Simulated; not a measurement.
# As4Mo2, a composed functional: a self-consistent calculation at fixed positions

Program: an electronic-structure code (development build), plane waves with its own PAW datasets. The cell is a crystal's, with a point defect. It was generated, and needn't be a real material.

## Input

Lengths are in Å, energies in eV and positions fractional. Keys for the starting density, mixing and convergence are left out.

```yaml
crystal:
  lattice:
    - [0.060888, 3.321691, 0.002125]
    - [4.563866, -1.577198, 0.018342]
    - [-0.758988, 1.642664, -6.793908]
  atoms:
    - { symbol: As, position: [0.882551, 0.452051, 0.715741] }
    - { symbol: Mo, position: [0.145267, 0.60635, 0.288558] }
    - { symbol: As, position: [0.15092, 0.281656, 0.985416] }
    - { symbol: As, position: [0.006212, 0.782975, 0.034065] }
    - { symbol: As, position: [0.588239, 0.74349, 0.590463] }
    - { symbol: Mo, position: [0.434052, 0.19364, 0.383405] }
kpoints:
  mp_grid: { grid: [6, 4, 3], shift: [0.5, 0.5, 0.5] }
magnetization:
  spin_polarized: false
scf:
  occupations: { method: fermi_dirac }
  lower_state_search: "off"
hamiltonian:
  pseudopotentials: { kind: paw }
  xc:
    exchange: { pbe: { weight: 1.0, kappa: 0.699, mu: 0.2254 } }
    correlation: pbe
basis:
  ecutwfc: 420
```

## Result

- Free energy: -29340.6904 eV per cell, -4890.1151 eV per atom (its zero depends on the PAW datasets)
- Energy extrapolated to zero smearing: -29340.6172 eV per cell
- Valence electrons: 88
- k-points at the start of the run: 36
- Spin: not polarised

Electrons near each atom are the smooth valence density's integral over a sphere (radii in Å: As 1.40, Mo 1.40). The spheres may overlap, only waves up to 11 Å⁻¹ are summed, and the values aren't ionic charges.

| Atom | Electrons |
|---|---|
| As 1 | 14.37 |
| Mo 2 | 13.10 |
| As 3 | 14.36 |
| As 4 | 14.44 |
| As 5 | 14.42 |
| Mo 6 | 12.58 |

Long-wave Fourier components of the smooth valence density, as its integral over the cell times exp(-iG·r), in electrons:

| h k l | d, Å | Re | Im |
|---|---|---|---|
| 0 0 1 | 6.792 | 0.45 | -1.16 |
| 0 1 0 | 4.559 | -16.9 | 5.28 |
| 0 1 -1 | 4.014 | 1.83 | 2.62 |
| 0 1 1 | 3.592 | 2.41 | -10.3 |
| 0 0 2 | 3.396 | 8.31 | -4.15 |
| 1 0 0 | 3.104 | 12.7 | -5.99 |
| 1 0 1 | 3.046 | 8.58 | -9.59 |
| 1 -1 1 | 3.033 | 0.63 | -1.70 |
| 1 -1 0 | 2.982 | -1.97 | -4.28 |
| 0 1 -2 | 2.894 | -4.52 | -1.69 |
| 1 0 -1 | 2.643 | 38.0 | -10.9 |
| 1 -1 2 | 2.597 | 28.8 | -0.24 |
| 0 1 2 | 2.580 | 28.9 | 4.07 |
| 1 0 2 | 2.539 | 12.7 | -9.23 |

This state isn't known to be the ground state.
